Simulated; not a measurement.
# Ca3Zr3O9, PBE: a self-consistent calculation at fixed positions

Program: an electronic-structure code (development build), plane waves with its own PAW datasets. The cell is a slab in vacuum. It was generated, and needn't be a real material.

## Input

Lengths are in Å, energies in eV and positions fractional. Keys for the starting density, mixing and convergence are left out.

```yaml
crystal:
  lattice:
    - [3.939724, 0.0, 0.0]
    - [-0.022392, 3.991817, 0.0]
    - [0.0, 0.0, 27.96483556]
  atoms:
    - { symbol: Ca, position: [0.994601, 0.996506, 0.3245804] }
    - { symbol: Ca, position: [0.98175, 0.014748, 0.46529774] }
    - { symbol: Ca, position: [0.965072, 0.009405, 0.60788153] }
    - { symbol: Zr, position: [0.490454, 0.506455, 0.39537472] }
    - { symbol: Zr, position: [0.461549, 0.501526, 0.53703511] }
    - { symbol: Zr, position: [0.463328, 0.497667, 0.67552125] }
    - { symbol: O, position: [0.499246, 0.496987, 0.32320512] }
    - { symbol: O, position: [0.473383, 0.495604, 0.46408647] }
    - { symbol: O, position: [0.463591, 0.514029, 0.60713922] }
    - { symbol: O, position: [0.987839, 0.496095, 0.39382604] }
    - { symbol: O, position: [0.985891, 0.498716, 0.53555989] }
    - { symbol: O, position: [0.962305, 0.504765, 0.67679488] }
    - { symbol: O, position: [0.488704, 0.007582, 0.39505695] }
    - { symbol: O, position: [0.473046, 0.007295, 0.53582555] }
    - { symbol: O, position: [0.452791, 0.009789, 0.67663258] }
kpoints:
  mp_grid: { grid: [5, 5, 1], shift: [0.0, 0.5, 0.0] }
magnetization:
  spin_polarized: false
scf:
  occupations: { method: fermi_dirac }
hamiltonian:
  pseudopotentials: { kind: paw }
  xc: pbe
basis:
  ecutwfc: 420
```

## Result

- Free energy: -23129.6651 eV per cell, -1541.9777 eV per atom (its zero depends on the PAW datasets)
- Energy extrapolated to zero smearing: -23129.6651 eV per cell
- Valence electrons: 120
- k-points at the start of the run: 13
- Spin: not polarised

Electrons near each atom are the smooth valence density's integral over a sphere (radii in Å: Ca 1.40, Zr 1.40, O 0.95). The spheres may overlap, only waves up to 11 Å⁻¹ are summed, and the values aren't ionic charges.

| Atom | Electrons |
|---|---|
| Ca 1 | 8.26 |
| Ca 2 | 8.32 |
| Ca 3 | 8.33 |
| Zr 4 | 11.28 |
| Zr 5 | 11.24 |
| Zr 6 | 11.03 |
| O 7 | 5.62 |
| O 8 | 5.83 |
| O 9 | 5.85 |
| O 10 | 5.83 |
| O 11 | 5.85 |
| O 12 | 5.81 |
| O 13 | 5.81 |
| O 14 | 5.81 |
| O 15 | 5.79 |

Long-wave Fourier components of the smooth valence density, as the integral over the cell of the density times exp(-iG·r), in electrons:

| h k l | d, Å | Re | Im |
|---|---|---|---|
| 0 0 1 | 27.965 | -87.8 | 4.36 |
| 0 0 2 | 13.982 | 20.9 | -2.39 |
| 0 0 3 | 9.322 | 23.6 | -3.72 |
| 0 0 4 | 6.991 | -20.1 | 5.38 |
| 0 0 5 | 5.593 | -6.29 | 1.99 |
| 0 0 6 | 4.661 | 16.5 | -13.1 |
| 0 0 7 | 3.995 | -1.73 | 18.3 |
| 0 1 0 | 3.992 | -18.4 | -1.25 |
| 0 1 1 | 3.952 | 13.6 | -3.05 |
| 0 1 -1 | 3.952 | 13.4 | 5.21 |
| 1 0 0 | 3.940 | -17.7 | -4.28 |
| 1 0 1 | 3.901 | 15.0 | -0.69 |
| 1 0 -1 | 3.901 | 11.0 | 7.10 |
| 0 1 2 | 3.838 | -3.11 | 1.51 |

This state isn't known to be the ground state.
